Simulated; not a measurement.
# Be16O15, PBE: a self-consistent calculation at fixed positions

Program: an electronic-structure code (development build), plane waves with its own PAW datasets. The cell is a crystal's, with a point defect. It was generated, and needn't be a real material.

## Input

Lengths are in Å, energies in eV and positions fractional. Keys for the starting density, mixing and convergence are left out.

```yaml
crystal:
  lattice:
    - [5.3763217, 0.0, 0.0]
    - [-2.68816085, 4.65603117, 0.0]
    - [0.0, 0.0, 8.68275955]
  atoms:
    - { symbol: Be, position: [0.166666667, 0.833333333, 0.0] }
    - { symbol: Be, position: [0.166666667, 0.833333333, 0.5] }
    - { symbol: Be, position: [0.166666667, 0.333333333, 0.0], spin: 0.25 }
    - { symbol: Be, position: [0.166666667, 0.333333333, 0.5] }
    - { symbol: Be, position: [0.666666667, 0.833333333, 0.0], spin: 0.25 }
    - { symbol: Be, position: [0.666666667, 0.833333333, 0.5] }
    - { symbol: Be, position: [0.666666667, 0.333333333, 0.0], spin: 0.25 }
    - { symbol: Be, position: [0.666666667, 0.333333333, 0.5] }
    - { symbol: Be, position: [0.333333333, 0.666666667, 0.25] }
    - { symbol: Be, position: [0.333333333, 0.666666667, 0.75] }
    - { symbol: Be, position: [0.333333333, 0.166666667, 0.25] }
    - { symbol: Be, position: [0.333333333, 0.166666667, 0.75] }
    - { symbol: Be, position: [0.833333333, 0.666666667, 0.25] }
    - { symbol: Be, position: [0.833333333, 0.666666667, 0.75] }
    - { symbol: Be, position: [0.833333333, 0.166666667, 0.25] }
    - { symbol: Be, position: [0.833333333, 0.166666667, 0.75], spin: 0.25 }
    - { symbol: O, position: [0.166666667, 0.833333333, 0.1895] }
    - { symbol: O, position: [0.166666667, 0.833333333, 0.6895] }
    - { symbol: O, position: [0.166666667, 0.333333333, 0.1895] }
    - { symbol: O, position: [0.166666667, 0.333333333, 0.6895] }
    - { symbol: O, position: [0.666666667, 0.833333333, 0.1895] }
    - { symbol: O, position: [0.666666667, 0.833333333, 0.6895] }
    - { symbol: O, position: [0.666666667, 0.333333333, 0.1895] }
    - { symbol: O, position: [0.666666667, 0.333333333, 0.6895] }
    - { symbol: O, position: [0.333333333, 0.666666667, 0.4395] }
    - { symbol: O, position: [0.333333333, 0.666666667, 0.9395] }
    - { symbol: O, position: [0.333333333, 0.166666667, 0.4395] }
    - { symbol: O, position: [0.333333333, 0.166666667, 0.9395] }
    - { symbol: O, position: [0.833333333, 0.666666667, 0.4395] }
    - { symbol: O, position: [0.833333333, 0.666666667, 0.9395] }
    - { symbol: O, position: [0.833333333, 0.166666667, 0.4395] }
kpoints:
  mp_grid: { grid: [4, 4, 2], shift: [0.0, 0.0, 0.5] }
magnetization:
  spin_polarized: true
scf:
  occupations: { method: gaussian, width: 0.0239 }
hamiltonian:
  pseudopotentials: { kind: paw }
  xc: pbe
basis:
  ecutwfc: 420
total_charge: 1
```

## Result

- Free energy: -10046.8628 eV per cell, -324.0923 eV per atom (its zero depends on the PAW datasets)
- Energy extrapolated to zero smearing: -10046.8628 eV per cell
- Valence electrons: 121
- k-points at the start of the run: 5
- Spin: collinear
- Total spin moment of the cell: about 1.0 μB

Electrons near each atom are the smooth valence density's integral over a sphere (radii in Å: Be 1.31, O 0.95). The spheres may overlap, only waves up to 11 Å⁻¹ are summed, and the values aren't ionic charges. The spin moments are the program's own, from other spheres that don't overlap.

| Atom | Electrons | Spin moment, μB |
|---|---|---|
| Be 1 | 4.52 | 0.00 |
| Be 2 | 4.52 | 0.00 |
| Be 3 | 3.68 | 0.03 |
| Be 4 | 4.51 | 0.00 |
| Be 5 | 3.68 | 0.03 |
| Be 6 | 4.51 | 0.00 |
| Be 7 | 3.68 | 0.03 |
| Be 8 | 4.51 | 0.00 |
| Be 9 | 4.50 | 0.00 |
| Be 10 | 4.52 | 0.00 |
| Be 11 | 4.50 | 0.00 |
| Be 12 | 4.52 | 0.00 |
| Be 13 | 4.50 | 0.00 |
| Be 14 | 4.52 | 0.00 |
| Be 15 | 4.51 | 0.00 |
| Be 16 | 3.73 | 0.02 |
| O 17 | 5.94 | 0.00 |
| O 18 | 5.94 | 0.00 |
| O 19 | 5.92 | 0.02 |
| O 20 | 5.92 | 0.02 |
| O 21 | 5.92 | 0.02 |
| O 22 | 5.92 | 0.02 |
| O 23 | 5.92 | 0.02 |
| O 24 | 5.92 | 0.02 |
| O 25 | 5.94 | 0.00 |
| O 26 | 5.92 | 0.02 |
| O 27 | 5.94 | 0.00 |
| O 28 | 5.92 | 0.02 |
| O 29 | 5.94 | 0.00 |
| O 30 | 5.92 | 0.02 |
| O 31 | 5.94 | 0.00 |

Long-wave Fourier components of the smooth valence density, as its integral over the cell times exp(-iG·r), in electrons:

| h k l | d, Å | Re | Im |
|---|---|---|---|
| 0 0 1 | 8.683 | -5.60 | -2.24 |
| 0 1 0 | 4.656 | -2.70 | 4.79 |
| 1 0 0 | 4.656 | -2.70 | -4.79 |
| 1 -1 0 | 4.656 | 2.70 | -4.79 |
| 0 0 2 | 4.341 | -3.93 | -3.72 |
| 0 1 1 | 4.103 | -4.17 | 3.27 |
| 0 1 -1 | 4.103 | -0.75 | 5.25 |
| 1 0 1 | 4.103 | -0.75 | -5.25 |
| 1 0 -1 | 4.103 | -4.17 | -3.27 |
| 1 -1 1 | 4.103 | 4.17 | -3.27 |
| 1 -1 -1 | 4.103 | 0.75 | -5.25 |
| 0 1 2 | 3.175 | -4.54 | 1.30 |
| 0 1 -2 | 3.175 | 1.08 | 4.61 |
| 1 0 2 | 3.175 | 1.08 | -4.61 |

This state isn't known to be the ground state.
